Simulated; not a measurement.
# In2Pr2Ag4, a composed functional: a self-consistent calculation at fixed positions

Program: an electronic-structure code (development build), plane waves with its own PAW datasets. The cell is a slab in vacuum. It was generated, and needn't be a real material.

## Input

Lengths are in Å, energies in eV and positions fractional. Keys for the starting density, mixing and convergence are left out.

```yaml
crystal:
  lattice:
    - [5.012101, 0.0, 0.0]
    - [2.324324, 4.28064, 0.0]
    - [0.0, 0.0, 24.19722755]
  atoms:
    - { symbol: In, position: [0.208626, 0.177297, 0.42973705] }
    - { symbol: In, position: [0.557615, 0.489223, 0.60250574] }
    - { symbol: Pr, position: [0.512078, 0.547285, 0.35127991] }
    - { symbol: Pr, position: [0.894679, 0.863849, 0.51865288] }
    - { symbol: Ag, position: [0.525352, 0.531161, 0.47956416] }
    - { symbol: Ag, position: [0.859099, 0.799627, 0.64872009] }
    - { symbol: Ag, position: [0.825604, 0.891412, 0.39639266] }
    - { symbol: Ag, position: [0.237241, 0.153774, 0.56639459] }
kpoints:
  mp_grid: { grid: [4, 4, 1], shift: [0.5, 0.5, 0.0] }
magnetization:
  spin_polarized: false
scf:
  occupations: { method: fermi_dirac, width: 0.0192 }
  lower_state_search: "off"
hamiltonian:
  pseudopotentials: { kind: paw }
  xc: { exchange: { slater: 0.18, rpw86: 0.82 }, correlation: pbe }
efield:
  axis: 3
  dipole_correction: true
  amplitude: -0.006
basis:
  ecutwfc: 420
```

## Result

- Free energy: -55456.7629 eV per cell, -6932.0954 eV per atom (its zero depends on the PAW datasets)
- Energy extrapolated to zero smearing: -55456.7287 eV per cell
- Valence electrons: 128
- k-points at the start of the run: 8
- Spin: not polarised

Electrons near each atom are the smooth valence density's integral over a sphere (radii in Å: In 1.40, Pr 1.40, Ag 1.40). The spheres may overlap, only waves up to 11 Å⁻¹ are summed, and the values aren't ionic charges.

| Atom | Electrons |
|---|---|
| In 1 | 11.48 |
| In 2 | 11.42 |
| Pr 3 | 10.38 |
| Pr 4 | 10.44 |
| Ag 5 | 18.14 |
| Ag 6 | 17.91 |
| Ag 7 | 18.16 |
| Ag 8 | 18.06 |

Long-wave Fourier components of the smooth valence density, as its integral over the cell times exp(-iG·r), in electrons:

| h k l | d, Å | Re | Im |
|---|---|---|---|
| 0 0 1 | 24.197 | -104 | 2.43 |
| 0 0 2 | 12.099 | 49.6 | -2.31 |
| 0 0 3 | 8.066 | 2.69 | -0.81 |
| 0 0 4 | 6.049 | -26.6 | 4.39 |
| 0 0 5 | 4.839 | 21.1 | -4.80 |
| 1 0 0 | 4.405 | -5.39 | 12.5 |
| 1 0 1 | 4.333 | 5.07 | 0.75 |
| 1 0 -1 | 4.333 | 6.81 | -12.8 |
| 0 1 0 | 4.281 | 2.68 | 13.8 |
| 1 1 0 | 4.245 | 0.87 | 8.90 |
| 0 1 1 | 4.215 | -4.65 | -5.70 |
| 0 1 -1 | 4.215 | 0.21 | -8.07 |
| 1 1 1 | 4.181 | -3.83 | -12.4 |
| 1 1 -1 | 4.181 | 0.61 | 4.89 |

This state isn't known to be the ground state.
